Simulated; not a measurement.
# Fe2N2, r2SCAN: a self-consistent calculation at fixed positions

Program: an electronic-structure code (development build), plane waves with its own PAW datasets. The cell is a known structure type with other elements put in, at an estimated volume. It was generated, and needn't be a real material.

## Input

Lengths are in Å, energies in eV and positions fractional. Keys for the starting density, mixing and convergence are left out.

```yaml
crystal:
  lattice:
    - [2.157924, 2.157924, 4.315848]
    - [4.315848, 2.157924, 2.157924]
    - [2.157924, 4.315848, 2.157924]
  atoms:
    - { symbol: Fe, position: [0.0, 0.0, 0.0], spin: 4.0 }
    - { symbol: Fe, position: [0.5, 0.5, 0.5], spin: -4.0 }
    - { symbol: "N", position: [0.25, 0.25, 0.25], spin: 0.0 }
    - { symbol: "N", position: [0.75, 0.75, 0.75], spin: 0.0 }
kpoints:
  mp_grid: { grid: [7, 7, 7], shift: [0.0, 0.0, 0.0] }
magnetization:
  spin_polarized: true
scf:
  occupations: { method: fermi_dirac, width: 0.0644 }
hamiltonian:
  pseudopotentials: { kind: paw }
  xc: r2scan
basis:
  ecutwfc: 500
```

## Result

- Free energy: -9740.9885 eV per cell, -2435.2471 eV per atom (its zero depends on the PAW datasets)
- Energy extrapolated to zero smearing: -9740.9848 eV per cell
- Valence electrons: 42
- k-points at the start of the run: 44
- Spin: collinear
- Total spin moment of the cell: about 0.0 μB

Electrons near each atom are the smooth valence density's integral over a sphere (radii in Å: Fe 1.40, N 1.02). The spheres may overlap, only waves up to 11 Å⁻¹ are summed, and the values aren't ionic charges. The spin moments are the program's own, from other spheres that don't overlap.

| Atom | Electrons | Spin moment, μB |
|---|---|---|
| Fe 1 | 15.52 | 3.66 |
| Fe 2 | 15.52 | -3.66 |
| N 3 | 4.89 | 0.00 |
| N 4 | 4.89 | 0.00 |

Long-wave Fourier components of the smooth valence density, as its integral over the cell times exp(-iG·r), in electrons:

| h k l | d, Å | Re | Im |
|---|---|---|---|
| 0 1 1 | 2.492 | 14.3 | 0.00 |
| 1 0 1 | 2.492 | 14.3 | 0.00 |
| 1 1 0 | 2.492 | 14.3 | 0.00 |
| 2 2 2 | 2.492 | 14.3 | 0.00 |
| 1 1 2 | 2.158 | 22.6 | 0.00 |
| 2 1 1 | 2.158 | 22.6 | 0.00 |
| 1 2 1 | 2.158 | 22.6 | 0.00 |
| 1 0 -1 | 1.526 | 14.4 | 0.00 |
| 0 1 -1 | 1.526 | 14.4 | 0.00 |
| 1 -1 0 | 1.526 | 14.4 | 0.00 |
| 2 3 3 | 1.526 | 14.3 | 0.00 |
| 3 2 3 | 1.526 | 14.3 | 0.00 |
| 3 3 2 | 1.526 | 14.3 | 0.00 |
| 4 3 3 | 1.301 | 8.30 | 0.00 |

This state isn't known to be the ground state.
